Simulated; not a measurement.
# LaO, CAM-B3LYP: a self-consistent calculation at fixed positions

Program: an electronic-structure code (development build), plane waves with its own PAW datasets. The cell is a known structure type with other elements put in, at an estimated volume. It was generated, and needn't be a real material.

## Input

Lengths are in Å, energies in eV and positions fractional. Keys for the starting density, mixing and convergence are left out.

```yaml
crystal:
  lattice:
    - [0.0, 2.623797, 2.623797]
    - [2.623797, 0.0, 2.623797]
    - [2.623797, 2.623797, 0.0]
  atoms:
    - { symbol: La, position: [0.0, 0.0, 0.0] }
    - { symbol: O, position: [0.5, 0.5, 0.5] }
kpoints:
  mp_grid: { grid: [4, 4, 4], shift: [0, 0, 0] }
magnetization:
  spin_polarized: false
scf:
  occupations: { method: fermi_dirac, width: 0.02 }
hamiltonian:
  pseudopotentials: { kind: paw }
  xc: cam_b3lyp
basis:
  ecutwfc: 420
```

## Result

The hybrid ran on the mesh above. Its free energy and density were then corrected to a 6×6×6 mesh, by adding the change that a BLYP run showed between the two meshes.

- Free energy: -6846.3392 eV per cell, -3423.1696 eV per atom (its zero depends on the PAW datasets)
- Valence electrons: 17
- k-points at the start of the run: 8
- Spin: not polarised

Electrons near each atom are the smooth valence density's integral over a sphere (radii in Å: La 1.40, O 0.95). The spheres may overlap, only waves up to 11 Å⁻¹ are summed, and the values aren't ionic charges.

| Atom | Electrons |
|---|---|
| La 1 | 8.24 |
| O 2 | 5.67 |

Long-wave Fourier components of the smooth valence density, as its integral over the cell times exp(-iG·r), in electrons:

| h k l | d, Å | Re | Im |
|---|---|---|---|
| 0 0 1 | 3.030 | -0.52 | 0.00 |
| 0 1 0 | 3.030 | -0.52 | 0.00 |
| 1 0 0 | 3.030 | -0.52 | 0.00 |
| 1 1 1 | 3.030 | -0.52 | 0.00 |
| 0 1 1 | 2.624 | 7.23 | 0.00 |
| 1 0 1 | 2.624 | 7.23 | 0.00 |
| 1 1 0 | 2.624 | 7.23 | 0.00 |
| 0 1 -1 | 1.855 | 3.68 | 0.00 |
| 1 0 -1 | 1.855 | 3.68 | 0.00 |
| 1 1 2 | 1.855 | 3.68 | 0.00 |
| 1 2 1 | 1.855 | 3.68 | 0.00 |
| 1 -1 0 | 1.855 | 3.68 | 0.00 |
| 2 1 1 | 1.855 | 3.68 | 0.00 |
| 0 1 2 | 1.582 | -1.67 | 0.00 |

This state isn't known to be the ground state.
